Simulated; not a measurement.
# Ta2Al2O8, r2SCAN: a self-consistent calculation at fixed positions

Program: an electronic-structure code (development build), plane waves with its own PAW datasets. The cell matches entry 2002498 of the Crystallography Open Database, at 1.025 times its volume per atom.

## Input

Lengths are in Å, energies in eV and positions fractional. Keys for the starting density, mixing and convergence are left out.

```yaml
crystal:
  lattice:
    - [0.0, 3.807105, 0.0]
    - [6.117481, -1.903552, 0.0]
    - [1.981187, 0.0, -6.192938]
  atoms:
    - { symbol: Ta, position: [0.1055, 0.211, 0.7673] }
    - { symbol: Ta, position: [0.8945, 0.789, 0.2327] }
    - { symbol: Al, position: [0.1996, 0.3992, 0.1824] }
    - { symbol: Al, position: [0.8004, 0.6008, 0.8176] }
    - { symbol: O, position: [0.141, 0.282, 0.474] }
    - { symbol: O, position: [0.859, 0.718, 0.526] }
    - { symbol: O, position: [0.262, 0.524, 0.86] }
    - { symbol: O, position: [0.738, 0.476, 0.14] }
    - { symbol: O, position: [0.058, 0.116, 0.134] }
    - { symbol: O, position: [0.942, 0.884, 0.866] }
    - { symbol: O, position: [0.64, 0.28, 0.8] }
    - { symbol: O, position: [0.36, 0.72, 0.2] }
kpoints:
  mp_grid: { grid: [5, 3, 3], shift: [0.0, 0.5, 0.0] }
magnetization:
  spin_polarized: false
scf:
  occupations: { method: fermi_dirac }
  lower_state_search: "off"
hamiltonian:
  pseudopotentials: { kind: paw }
  xc: r2scan
basis:
  ecutwfc: 500
```

## Result

- Free energy: -25535.6659 eV per cell, -2127.9722 eV per atom (its zero depends on the PAW datasets)
- Energy extrapolated to zero smearing: -25535.6659 eV per cell
- Valence electrons: 80
- k-points at the start of the run: 23
- Spin: not polarised

Electrons near each atom are the smooth valence density's integral over a sphere (radii in Å: Ta 1.40, Al 1.40, O 0.95). The spheres may overlap, only waves up to 11 Å⁻¹ are summed, and the values aren't ionic charges.

| Atom | Electrons |
|---|---|
| Ta 1 | 11.93 |
| Ta 2 | 11.93 |
| Al 3 | 3.59 |
| Al 4 | 3.59 |
| O 5 | 5.85 |
| O 6 | 5.85 |
| O 7 | 5.86 |
| O 8 | 5.86 |
| O 9 | 5.87 |
| O 10 | 5.87 |
| O 11 | 5.89 |
| O 12 | 5.89 |

Long-wave Fourier components of the smooth valence density, as the integral over the cell of the density times exp(-iG·r), in electrons:

| h k l | d, Å | Re | Im |
|---|---|---|---|
| 0 0 1 | 6.193 | 10.9 | 0.00 |
| 0 1 0 | 5.827 | -5.01 | 0.00 |
| 0 1 1 | 5.087 | 18.2 | 0.00 |
| 0 1 -1 | 3.716 | -15.9 | 0.00 |
| 1 0 0 | 3.619 | 21.1 | 0.00 |
| 1 -1 0 | 3.619 | 21.1 | 0.00 |
| 1 -1 -1 | 3.262 | 3.16 | 0.00 |
| 1 0 1 | 3.262 | 3.16 | 0.00 |
| 0 1 2 | 3.163 | 1.05 | 0.00 |
| 0 0 2 | 3.096 | -14.8 | 0.00 |
| 0 2 1 | 3.014 | 10.2 | 0.00 |
| 1 0 -1 | 3.003 | -5.01 | 0.00 |
| 1 -1 1 | 3.003 | -5.01 | 0.00 |
| 0 2 0 | 2.913 | -17.7 | 0.00 |

This state isn't known to be the ground state.
